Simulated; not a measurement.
# SrBi2O6, r2SCAN: a self-consistent calculation at fixed positions

Program: an electronic-structure code (development build), plane waves with its own PAW datasets. The cell is a slab in vacuum. It was generated, and needn't be a real material.

## Input

Lengths are in Å, energies in eV and positions fractional. Keys for the starting density, mixing and convergence are left out.

```yaml
crystal:
  lattice:
    - [5.375042, 0.0, 0.0]
    - [0.070164, -5.630053, 0.0]
    - [0.0, 0.0, 20.48545828]
  atoms:
    - { symbol: Sr, position: [0.014313, 0.068068, 0.42239723] }
    - { symbol: Bi, position: [0.479058, 0.573233, 0.50521775] }
    - { symbol: Bi, position: [0.52155, 0.078208, 0.58507152] }
    - { symbol: O, position: [0.299247, 0.762107, 0.57227145] }
    - { symbol: O, position: [0.274303, 0.680611, 0.41492848] }
    - { symbol: O, position: [0.272244, 0.252024, 0.51550372] }
    - { symbol: O, position: [0.735283, 0.472002, 0.42392268] }
    - { symbol: O, position: [0.756336, 0.877377, 0.51273634] }
    - { symbol: O, position: [0.744701, 0.392014, 0.57549803] }
kpoints:
  mp_grid: { grid: [4, 3, 1], shift: [0.5, 0.0, 0.0] }
magnetization:
  spin_polarized: false
scf:
  occupations: { method: fermi_dirac }
  lower_state_search: "off"
hamiltonian:
  pseudopotentials: { kind: paw }
  xc: r2scan
efield:
  axis: 3
  dipole_correction: true
  amplitude: -0.168
basis:
  ecutwfc: 500
```

## Result

- Free energy: -31780.1424 eV per cell, -3531.1269 eV per atom (its zero depends on the PAW datasets)
- Energy extrapolated to zero smearing: -31780.0016 eV per cell
- Valence electrons: 76
- k-points at the start of the run: 6
- Spin: not polarised

Electrons near each atom are the smooth valence density's integral over a sphere (radii in Å: Sr 1.40, Bi 1.40, O 0.95). The spheres may overlap, only waves up to 11 Å⁻¹ are summed, and the values aren't ionic charges.

| Atom | Electrons |
|---|---|
| Sr 1 | 7.92 |
| Bi 2 | 12.91 |
| Bi 3 | 12.79 |
| O 4 | 5.65 |
| O 5 | 5.43 |
| O 6 | 5.63 |
| O 7 | 5.40 |
| O 8 | 5.56 |
| O 9 | 5.51 |

Long-wave Fourier components of the smooth valence density, as its integral over the cell times exp(-iG·r), in electrons:

| h k l | d, Å | Re | Im |
|---|---|---|---|
| 0 0 1 | 20.485 | -69.1 | 4.10 |
| 0 0 2 | 10.243 | 50.8 | -7.21 |
| 0 0 3 | 6.829 | -27.0 | 8.81 |
| 0 1 0 | 5.630 | -1.60 | 1.27 |
| 0 1 1 | 5.429 | 5.15 | 2.57 |
| 0 1 -1 | 5.429 | -0.47 | -5.71 |
| 1 0 0 | 5.375 | -19.6 | -0.22 |
| 1 0 1 | 5.199 | 16.8 | -9.31 |
| 1 0 -1 | 5.199 | 19.6 | 9.86 |
| 0 0 4 | 5.121 | 4.91 | -9.01 |
| 0 1 2 | 4.934 | -8.67 | -4.46 |
| 0 1 -2 | 4.934 | 0.34 | 9.12 |
| 1 0 2 | 4.759 | -12.3 | 15.7 |
| 1 0 -2 | 4.759 | -16.7 | -16.6 |

This state isn't known to be the ground state.
